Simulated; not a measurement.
# ClYO4Pd2, r2SCAN with spin-orbit coupling: a self-consistent calculation at fixed positions

Program: an electronic-structure code (development build), plane waves with its own PAW datasets. The cell is a known structure type with other elements put in, then strained and with its atoms displaced. It was generated, and needn't be a real material.

## Input

Lengths are in Å, energies in eV and positions fractional. Keys for the starting density, mixing and convergence are left out.

```yaml
crystal:
  lattice:
    - [3.476369, 0.049006, -0.062704]
    - [0.049006, 3.498068, -0.011878]
    - [-0.148234, -0.028081, 8.289346]
  atoms:
    - { symbol: Cl, position: [0.01777, 0.995016, 0.511645] }
    - { symbol: "Y", position: [0.023181, 0.987088, 0.992465] }
    - { symbol: O, position: [0.45683, 0.99276, 0.848693] }
    - { symbol: O, position: [0.000382, 0.487148, 0.851335] }
    - { symbol: O, position: [0.493162, 0.049765, 0.153424] }
    - { symbol: O, position: [0.000749, 0.505752, 0.168006] }
    - { symbol: Pd, position: [0.555874, 0.470862, 0.742406], spin: 1, spin_axis: [-0.01788, -0.00339, 0.99983] }
    - { symbol: Pd, position: [0.429783, 0.498343, 0.256885], spin: 1, spin_axis: [-0.01788, -0.00339, 0.99983] }
kpoints:
  mp_grid: { grid: [5, 5, 2], shift: [0.0, 0.0, 0.5] }
magnetization:
  noncollinear: true
  spin_orbit: true
scf:
  occupations: { method: fermi_dirac }
hamiltonian:
  pseudopotentials: { kind: paw_fr }
  xc: r2scan
basis:
  ecutwfc: 500
```

## Result

- Free energy: -21164.4955 eV per cell, -2645.5619 eV per atom (its zero depends on the PAW datasets)
- Energy extrapolated to zero smearing: -21164.4307 eV per cell
- Valence electrons: 78
- k-points at the start of the run: 50
- Spin: spinor wavefunctions, with every site's spin moment under 0.01 μB

Electrons near each atom are the smooth valence density's integral over a sphere (radii in Å: Cl 1.28, Y 1.40, O 0.95, Pd 1.40). The spheres may overlap, only waves up to 11 Å⁻¹ are summed, and the values aren't ionic charges.

| Atom | Electrons |
|---|---|
| Cl 1 | 6.17 |
| Y 2 | 9.80 |
| O 3 | 5.87 |
| O 4 | 5.94 |
| O 5 | 5.88 |
| O 6 | 6.02 |
| Pd 7 | 17.83 |
| Pd 8 | 18.44 |

Long-wave Fourier components of the smooth valence density, as its integral over the cell times exp(-iG·r), in electrons:

| h k l | d, Å | Re | Im |
|---|---|---|---|
| 0 0 1 | 8.285 | 14.7 | 0.50 |
| 0 0 2 | 4.143 | -23.4 | 0.37 |
| 0 1 0 | 3.497 | -14.8 | -3.32 |
| 1 0 0 | 3.474 | -12.8 | -3.94 |
| 1 0 -1 | 3.245 | 11.1 | -1.22 |
| 0 1 -1 | 3.229 | 2.07 | -1.55 |
| 0 1 1 | 3.215 | 4.32 | 0.82 |
| 1 0 1 | 3.163 | -5.62 | -1.24 |
| 0 0 3 | 2.762 | -11.9 | 3.04 |
| 1 0 -2 | 2.710 | 24.7 | -0.34 |
| 0 1 -2 | 2.680 | 29.9 | 2.96 |
| 0 1 2 | 2.664 | 27.6 | 2.72 |
| 1 0 2 | 2.616 | 27.1 | 0.94 |
| 1 1 0 | 2.500 | 9.91 | 1.86 |

This state isn't known to be the ground state.
